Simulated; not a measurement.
# F6AgSn, r2SCAN: a self-consistent calculation at fixed positions

Program: an electronic-structure code (development build), plane waves with its own PAW datasets. The cell is strained, with displaced atoms. It was generated, and needn't be a real material.

## Input

Lengths are in Å, energies in eV and positions fractional. Keys for the starting density, mixing and convergence are left out.

```yaml
crystal:
  lattice:
    - [5.095005, 0.024777, 0.098368]
    - [-2.45416, 4.583099, -0.058798]
    - [0.147236, -2.751806, 4.915271]
  atoms:
    - { symbol: F, position: [0.24752, 0.874722, 0.739078] }
    - { symbol: F, position: [0.741713, 0.156767, 0.273346] }
    - { symbol: F, position: [0.594256, 0.438289, 0.7254] }
    - { symbol: F, position: [0.437618, 0.59032, 0.300189] }
    - { symbol: F, position: [0.852835, 0.089396, 0.729045] }
    - { symbol: F, position: [0.142246, 0.889459, 0.262924] }
    - { symbol: Ag, position: [0.97714, 0.986752, 0.990624] }
    - { symbol: Sn, position: [0.479055, 0.9956, 0.497721] }
kpoints:
  mp_grid: { grid: [4, 5, 4], shift: [0.0, 0.5, 0.5] }
magnetization:
  spin_polarized: false
scf:
  occupations: { method: fermi_dirac, width: 0.0175 }
  lower_state_search: "off"
hamiltonian:
  pseudopotentials: { kind: paw }
  xc: r2scan
basis:
  ecutwfc: 500
```

## Result

- Free energy: -18499.9329 eV per cell, -2312.4916 eV per atom (its zero depends on the PAW datasets)
- Energy extrapolated to zero smearing: -18499.9279 eV per cell
- Valence electrons: 75
- k-points at the start of the run: 40
- Spin: not polarised

Electrons near each atom are the smooth valence density's integral over a sphere (radii in Å: F 0.96, Ag 1.40, Sn 1.40). The spheres may overlap, only waves up to 11 Å⁻¹ are summed, and the values aren't ionic charges.

| Atom | Electrons |
|---|---|
| F 1 | 6.82 |
| F 2 | 6.77 |
| F 3 | 6.81 |
| F 4 | 6.84 |
| F 5 | 6.76 |
| F 6 | 6.79 |
| Ag 7 | 18.07 |
| Sn 8 | 13.57 |

Long-wave Fourier components of the smooth valence density, as its integral over the cell times exp(-iG·r), in electrons:

| h k l | d, Å | Re | Im |
|---|---|---|---|
| 0 0 1 | 4.905 | -0.64 | 1.02 |
| 1 0 0 | 4.396 | 1.41 | 2.10 |
| 0 1 -1 | 4.305 | 2.42 | -0.62 |
| 1 -1 0 | 4.195 | 2.89 | -1.50 |
| 0 1 0 | 4.003 | 30.9 | 2.34 |
| 1 -1 1 | 3.821 | 28.0 | 3.18 |
| 1 0 -1 | 3.697 | 28.0 | 1.15 |
| 1 0 1 | 2.969 | 18.9 | 3.71 |
| 1 -1 -1 | 2.792 | 14.4 | -1.74 |
| 0 1 -2 | 2.788 | 14.7 | 0.38 |
| 1 1 -1 | 2.646 | 10.3 | 3.52 |
| 1 -2 1 | 2.596 | 0.10 | 1.58 |
| 0 1 1 | 2.548 | 7.04 | 1.69 |
| 2 -1 0 | 2.542 | 3.09 | 3.27 |

This state isn't known to be the ground state.
